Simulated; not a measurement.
# Mg2W2O8, r2SCAN: a self-consistent calculation at fixed positions

Program: an electronic-structure code (development build), plane waves with its own PAW datasets. The cell matches entry 9013903 of the Crystallography Open Database, at 0.997 times its volume per atom.

## Input

Lengths are in Å, energies in eV and positions fractional. Keys for the starting density, mixing and convergence are left out.

```yaml
crystal:
  lattice:
    - [4.69091143, 0.0, 0.0]
    - [0.0, 5.67845069, 0.0]
    - [-0.08006022, 0.0, 4.93215116]
  atoms:
    - { symbol: Mg, position: [0.5, 0.675, 0.25] }
    - { symbol: Mg, position: [0.5, 0.325, 0.75] }
    - { symbol: W, position: [0.0, 0.1818, 0.25] }
    - { symbol: W, position: [0.0, 0.8182, 0.75] }
    - { symbol: O, position: [0.22, 0.106, 0.935] }
    - { symbol: O, position: [0.78, 0.106, 0.565] }
    - { symbol: O, position: [0.78, 0.894, 0.065] }
    - { symbol: O, position: [0.22, 0.894, 0.435] }
    - { symbol: O, position: [0.255, 0.377, 0.401] }
    - { symbol: O, position: [0.745, 0.377, 0.099] }
    - { symbol: O, position: [0.745, 0.623, 0.599] }
    - { symbol: O, position: [0.255, 0.623, 0.901] }
kpoints:
  mp_grid: { grid: [4, 3, 4], shift: [0.5, 0.5, 0.0] }
magnetization:
  spin_polarized: false
scf:
  occupations: { method: fermi_dirac }
  lower_state_search: "off"
hamiltonian:
  pseudopotentials: { kind: paw }
  xc: r2scan
basis:
  ecutwfc: 500
```

## Result

- Free energy: -29207.0893 eV per cell, -2433.9241 eV per atom (its zero depends on the PAW datasets)
- Energy extrapolated to zero smearing: -29207.0893 eV per cell
- Valence electrons: 96
- k-points at the start of the run: 16
- Spin: not polarised

Electrons near each atom are the smooth valence density's integral over a sphere (radii in Å: Mg 1.40, W 1.40, O 0.95). The spheres may overlap, only waves up to 11 Å⁻¹ are summed, and the values aren't ionic charges.

| Atom | Electrons |
|---|---|
| Mg 1 | 9.51 |
| Mg 2 | 9.51 |
| W 3 | 13.56 |
| W 4 | 13.56 |
| O 5 | 5.83 |
| O 6 | 5.83 |
| O 7 | 5.83 |
| O 8 | 5.83 |
| O 9 | 5.85 |
| O 10 | 5.85 |
| O 11 | 5.85 |
| O 12 | 5.85 |

Long-wave Fourier components of the smooth valence density, as its integral over the cell times exp(-iG·r), in electrons:

| h k l | d, Å | Re | Im |
|---|---|---|---|
| 0 1 0 | 5.678 | 2.94 | 0.00 |
| 1 0 0 | 4.690 | 7.00 | 0.00 |
| 0 1 1 | 3.724 | -5.26 | 0.00 |
| 0 1 -1 | 3.724 | 5.26 | 0.00 |
| 1 1 0 | 3.616 | 17.2 | 0.00 |
| 1 -1 0 | 3.616 | 17.2 | 0.00 |
| 1 1 -1 | 2.934 | 24.1 | 0.00 |
| 1 -1 -1 | 2.934 | -24.1 | 0.00 |
| 1 1 1 | 2.899 | -23.6 | 0.00 |
| 1 -1 1 | 2.899 | 23.6 | 0.00 |
| 0 2 0 | 2.839 | -12.4 | 0.00 |
| 0 0 2 | 2.466 | -8.46 | 0.00 |
| 0 2 1 | 2.461 | -3.88 | 0.00 |
| 0 2 -1 | 2.461 | 3.88 | 0.00 |

This state isn't known to be the ground state.
